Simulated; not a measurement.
# Ga4Se4, a composed functional: a self-consistent calculation at fixed positions

Program: an electronic-structure code (development build), plane waves with its own PAW datasets. The cell is a known structure type with other elements put in, at an estimated volume, with no exact symmetry. It was generated, and needn't be a real material.

## Input

Lengths are in Å, energies in eV and positions fractional. Keys for the starting density, mixing and convergence are left out.

```yaml
crystal:
  lattice:
    - [1.88937454, 3.40683393, -0.04206719]
    - [-1.81316135, 3.36283222, -0.00617083]
    - [-0.15520143, -0.12041092, 16.00918976]
  atoms:
    - { symbol: Ga, position: [0.316517, 0.355512, 0.171046] }
    - { symbol: Ga, position: [0.654525, 0.65157, 0.666009] }
    - { symbol: Ga, position: [0.339075, 0.331685, 0.32892] }
    - { symbol: Ga, position: [0.656553, 0.656583, 0.828591] }
    - { symbol: Se, position: [0.339811, 0.349281, 0.596154] }
    - { symbol: Se, position: [0.650258, 0.677848, 0.098327] }
    - { symbol: Se, position: [0.306796, 0.350928, 0.895909] }
    - { symbol: Se, position: [0.693793, 0.654872, 0.401943] }
kpoints:
  mp_grid: { grid: [6, 6, 2], shift: [0.5, 0.0, 0.0] }
magnetization:
  spin_polarized: false
scf:
  occupations: { method: cold, width: 0.1724 }
  lower_state_search: "off"
hamiltonian:
  pseudopotentials: { kind: paw }
  xc:
    exchange: { pbe: { weight: 1.0, kappa: 1.202, mu: 0.112 } }
    correlation: pbesol
basis:
  ecutwfc: 420
```

## Result

- Free energy: -36634.1024 eV per cell, -4579.2628 eV per atom (its zero depends on the PAW datasets)
- Energy extrapolated to zero smearing: -36634.1024 eV per cell
- Valence electrons: 116
- k-points at the start of the run: 36
- Spin: not polarised

Electrons near each atom are the smooth valence density's integral over a sphere (radii in Å: Ga 1.40, Se 1.40). The spheres may overlap, only waves up to 11 Å⁻¹ are summed, and the values aren't ionic charges.

| Atom | Electrons |
|---|---|
| Ga 1 | 12.07 |
| Ga 2 | 12.09 |
| Ga 3 | 12.06 |
| Ga 4 | 12.11 |
| Se 5 | 15.09 |
| Se 6 | 15.05 |
| Se 7 | 15.09 |
| Se 8 | 15.05 |

Long-wave Fourier components of the smooth valence density, as its integral over the cell times exp(-iG·r), in electrons:

| h k l | d, Å | Re | Im |
|---|---|---|---|
| 0 0 1 | 16.006 | -0.85 | 0.12 |
| 0 0 2 | 8.003 | -6.82 | 0.00 |
| 0 0 3 | 5.335 | -1.99 | 0.60 |
| 0 0 4 | 4.001 | -57.5 | -2.61 |
| 1 1 0 | 3.384 | -39.4 | -0.12 |
| 1 1 -1 | 3.320 | -7.35 | -4.04 |
| 1 1 1 | 3.301 | 6.35 | 1.13 |
| 1 0 0 | 3.279 | -40.5 | -1.37 |
| 1 0 -1 | 3.228 | 5.05 | -1.10 |
| 0 1 0 | 3.216 | -45.9 | 1.13 |
| 0 0 5 | 3.201 | 1.33 | -2.09 |
| 1 0 1 | 3.197 | -4.28 | -3.41 |
| 0 1 1 | 3.159 | -4.04 | -0.23 |
| 0 1 -1 | 3.147 | 6.02 | 2.61 |

This state isn't known to be the ground state.
